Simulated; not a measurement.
# Sn4Te3, RPBE: a self-consistent calculation at fixed positions

Program: an electronic-structure code (development build), plane waves with its own PAW datasets. The cell is a crystal's, with a point defect. It was generated, and needn't be a real material.

## Input

Lengths are in Å, energies in eV and positions fractional. Keys for the starting density, mixing and convergence are left out.

```yaml
crystal:
  lattice:
    - [-3.167741, -0.021438, 3.253615]
    - [3.162067, -6.261038, 3.290816]
    - [3.128901, 6.184997, 3.1719]
  atoms:
    - { symbol: Sn, position: [0.007161, 0.991562, 0.984874] }
    - { symbol: Sn, position: [0.06078, 0.5002, 0.497573] }
    - { symbol: Sn, position: [0.448394, 0.973344, 0.499781] }
    - { symbol: Sn, position: [0.482188, 0.527344, 0.994183] }
    - { symbol: Te, position: [0.984619, 0.263799, 0.760784] }
    - { symbol: Te, position: [0.484154, 0.273307, 0.240228] }
    - { symbol: Te, position: [0.486346, 0.758088, 0.756227] }
kpoints:
  mp_grid: { grid: [4, 3, 3], shift: [0.5, 0.0, 0.0] }
magnetization:
  spin_polarized: false
scf:
  occupations: { method: fermi_dirac }
  lower_state_search: "off"
hamiltonian:
  pseudopotentials: { kind: paw }
  xc: rpbe
basis:
  ecutwfc: 420
```

## Result

- Free energy: -45097.6212 eV per cell, -6442.5173 eV per atom (its zero depends on the PAW datasets)
- Energy extrapolated to zero smearing: -45097.5683 eV per cell
- Valence electrons: 104
- k-points at the start of the run: 18
- Spin: not polarised

Electrons near each atom are the smooth valence density's integral over a sphere (radii in Å: Sn 1.40, Te 1.40). The spheres may overlap, only waves up to 11 Å⁻¹ are summed, and the values aren't ionic charges.

| Atom | Electrons |
|---|---|
| Sn 1 | 12.03 |
| Sn 2 | 12.05 |
| Sn 3 | 11.99 |
| Sn 4 | 12.04 |
| Te 5 | 14.04 |
| Te 6 | 14.08 |
| Te 7 | 14.15 |

Long-wave Fourier components of the smooth valence density, as its integral over the cell times exp(-iG·r), in electrons:

| h k l | d, Å | Re | Im |
|---|---|---|---|
| 0 1 0 | 7.360 | -2.63 | -9.35 |
| 0 0 1 | 7.243 | 2.34 | 15.7 |
| 0 1 -1 | 6.222 | 13.9 | -2.96 |
| 1 0 0 | 4.539 | -12.5 | -10.1 |
| 0 1 1 | 4.507 | -12.2 | 1.60 |
| 1 1 0 | 3.912 | 2.91 | -12.8 |
| 1 0 1 | 3.874 | -1.43 | 16.8 |
| 1 0 -1 | 3.819 | 1.04 | -6.50 |
| 1 -1 0 | 3.817 | -0.47 | 15.1 |
| 0 2 -1 | 3.793 | -2.17 | 5.37 |
| 0 1 -2 | 3.744 | 2.75 | 13.6 |
| 1 1 -1 | 3.683 | 2.96 | -1.41 |
| 0 2 0 | 3.680 | 4.30 | 7.06 |
| 1 -1 1 | 3.651 | 4.18 | -4.55 |

This state isn't known to be the ground state.
